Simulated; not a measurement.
# Li4Sn2Co2S8, r2SCAN: a self-consistent calculation at fixed positions

Program: an electronic-structure code (development build), plane waves with its own PAW datasets. The cell is a crystal's, with a point defect. It was generated, and needn't be a real material.

## Input

Lengths are in Å, energies in eV and positions fractional. Keys for the starting density, mixing and convergence are left out.

```yaml
crystal:
  lattice:
    - [6.420379, 0.010178, -0.004313]
    - [0.01078, 6.795289, -0.003778]
    - [-0.003718, -0.004463, 8.019738]
  atoms:
    - { symbol: Li, position: [0.295031, 0.175183, 0.442131] }
    - { symbol: Li, position: [0.791412, 0.849348, 0.939793] }
    - { symbol: Li, position: [0.340039, 0.652414, 0.191507] }
    - { symbol: Li, position: [0.804823, 0.338452, 0.698926] }
    - { symbol: Sn, position: [0.78671, 0.352267, 0.20513] }
    - { symbol: Co, position: [0.292262, 0.656987, 0.705087] }
    - { symbol: Co, position: [0.304965, 0.173453, 0.947694] }
    - { symbol: Sn, position: [0.8087, 0.823873, 0.455216] }
    - { symbol: S, position: [0.44631, 0.315959, 0.200022] }
    - { symbol: S, position: [0.93468, 0.693095, 0.711784] }
    - { symbol: S, position: [0.915839, 0.167139, 0.959707] }
    - { symbol: S, position: [0.446398, 0.811232, 0.457129] }
    - { symbol: S, position: [0.420961, 0.829739, 0.956078] }
    - { symbol: S, position: [0.932982, 0.169157, 0.422684] }
    - { symbol: S, position: [0.418077, 0.333133, 0.722356] }
    - { symbol: S, position: [0.898913, 0.655526, 0.19647] }
kpoints:
  mp_grid: { grid: [3, 3, 3], shift: [0.0, 0.5, 0.5] }
magnetization:
  spin_polarized: false
scf:
  occupations: { method: fermi_dirac }
  lower_state_search: "off"
hamiltonian:
  pseudopotentials: { kind: paw }
  xc: r2scan
basis:
  ecutwfc: 500
```

## Result

- Free energy: -30415.9104 eV per cell, -1900.9944 eV per atom (its zero depends on the PAW datasets)
- Energy extrapolated to zero smearing: -30415.7172 eV per cell
- Valence electrons: 122
- k-points at the start of the run: 14
- Spin: not polarised

Electrons near each atom are the smooth valence density's integral over a sphere (radii in Å: Li 1.40, Sn 1.40, Co 1.39, S 1.32). The spheres may overlap, only waves up to 11 Å⁻¹ are summed, and the values aren't ionic charges.

| Atom | Electrons |
|---|---|
| Li 1 | 2.77 |
| Li 2 | 2.99 |
| Li 3 | 2.83 |
| Li 4 | 2.64 |
| Sn 5 | 12.69 |
| Co 6 | 16.33 |
| Co 7 | 16.32 |
| Sn 8 | 12.36 |
| S 9 | 5.55 |
| S 10 | 5.39 |
| S 11 | 5.33 |
| S 12 | 5.40 |
| S 13 | 5.26 |
| S 14 | 5.46 |
| S 15 | 5.31 |
| S 16 | 5.55 |

Long-wave Fourier components of the smooth valence density, as its integral over the cell times exp(-iG·r), in electrons:

| h k l | d, Å | Re | Im |
|---|---|---|---|
| 0 0 1 | 8.020 | 4.11 | 4.52 |
| 0 1 0 | 6.795 | -3.20 | 0.26 |
| 1 0 0 | 6.420 | -3.95 | -5.58 |
| 0 1 -1 | 5.187 | 15.5 | -23.6 |
| 0 1 1 | 5.182 | -10.2 | -24.6 |
| 1 0 -1 | 5.015 | -34.3 | -6.44 |
| 1 0 1 | 5.009 | 21.7 | -19.6 |
| 1 1 0 | 4.674 | -0.59 | 1.75 |
| 1 -1 0 | 4.659 | 2.70 | -1.75 |
| 1 1 -1 | 4.041 | 2.78 | -12.8 |
| 1 1 1 | 4.036 | -17.6 | -5.72 |
| 1 -1 -1 | 4.029 | 8.17 | -12.6 |
| 1 -1 1 | 4.029 | -8.85 | -13.6 |
| 0 0 2 | 4.010 | -1.96 | 2.55 |

This state isn't known to be the ground state.
